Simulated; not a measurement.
# CaSe, HSE06 with spin-orbit coupling: a self-consistent calculation at fixed positions

Program: an electronic-structure code (development build), plane waves with its own PAW datasets. The cell is a known structure type with other elements put in, at an estimated volume. It was generated, and needn't be a real material.

## Input

Lengths are in Å, energies in eV and positions fractional. Keys for the starting density, mixing and convergence are left out.

```yaml
crystal:
  lattice:
    - [0.0, 2.950488, 2.950488]
    - [2.950488, 0.0, 2.950488]
    - [2.950488, 2.950488, 0.0]
  atoms:
    - { symbol: Ca, position: [0.0, 0.0, 0.0] }
    - { symbol: Se, position: [0.5, 0.5, 0.5] }
kpoints:
  mp_grid: { grid: [3, 3, 3], shift: [0, 0, 0] }
magnetization:
  noncollinear: true
  spin_orbit: true
scf:
  occupations: { method: fermi_dirac }
hamiltonian:
  pseudopotentials: { kind: paw_fr }
  xc: hse06
basis:
  ecutwfc: 420
```

## Result

The hybrid ran on the mesh above. Its free energy and density were then corrected to a 5×5×5 mesh, by adding the change that a PBE run showed between the two meshes.

- Free energy: -7291.6441 eV per cell, -3645.8220 eV per atom (its zero depends on the PAW datasets)
- Valence electrons: 26
- k-points at the start of the run: 4
- Spin: spinor wavefunctions, with every site's spin moment under 0.01 μB

Electrons near each atom are the smooth valence density's integral over a sphere (radii in Å: Ca 1.40, Se 1.40). The spheres may overlap, only waves up to 11 Å⁻¹ are summed, and the values aren't ionic charges.

| Atom | Electrons |
|---|---|
| Ca 1 | 8.43 |
| Se 2 | 15.15 |

Long-wave Fourier components of the smooth valence density, as its integral over the cell times exp(-iG·r), in electrons:

| h k l | d, Å | Re | Im |
|---|---|---|---|
| 0 0 1 | 3.407 | -5.70 | 0.00 |
| 0 1 0 | 3.407 | -5.70 | 0.00 |
| 1 0 0 | 3.407 | -5.70 | 0.00 |
| 1 1 1 | 3.407 | -5.70 | 0.00 |
| 0 1 1 | 2.950 | 16.4 | 0.00 |
| 1 0 1 | 2.950 | 16.4 | 0.00 |
| 1 1 0 | 2.950 | 16.4 | 0.00 |
| 1 2 1 | 2.086 | 11.9 | 0.00 |
| 2 1 1 | 2.086 | 11.9 | 0.00 |
| 0 1 -1 | 2.086 | 11.9 | 0.00 |
| 1 0 -1 | 2.086 | 11.9 | 0.00 |
| 1 1 2 | 2.086 | 11.9 | 0.00 |
| 1 -1 0 | 2.086 | 11.9 | 0.00 |
| 0 1 2 | 1.779 | -3.84 | 0.00 |

This state isn't known to be the ground state.
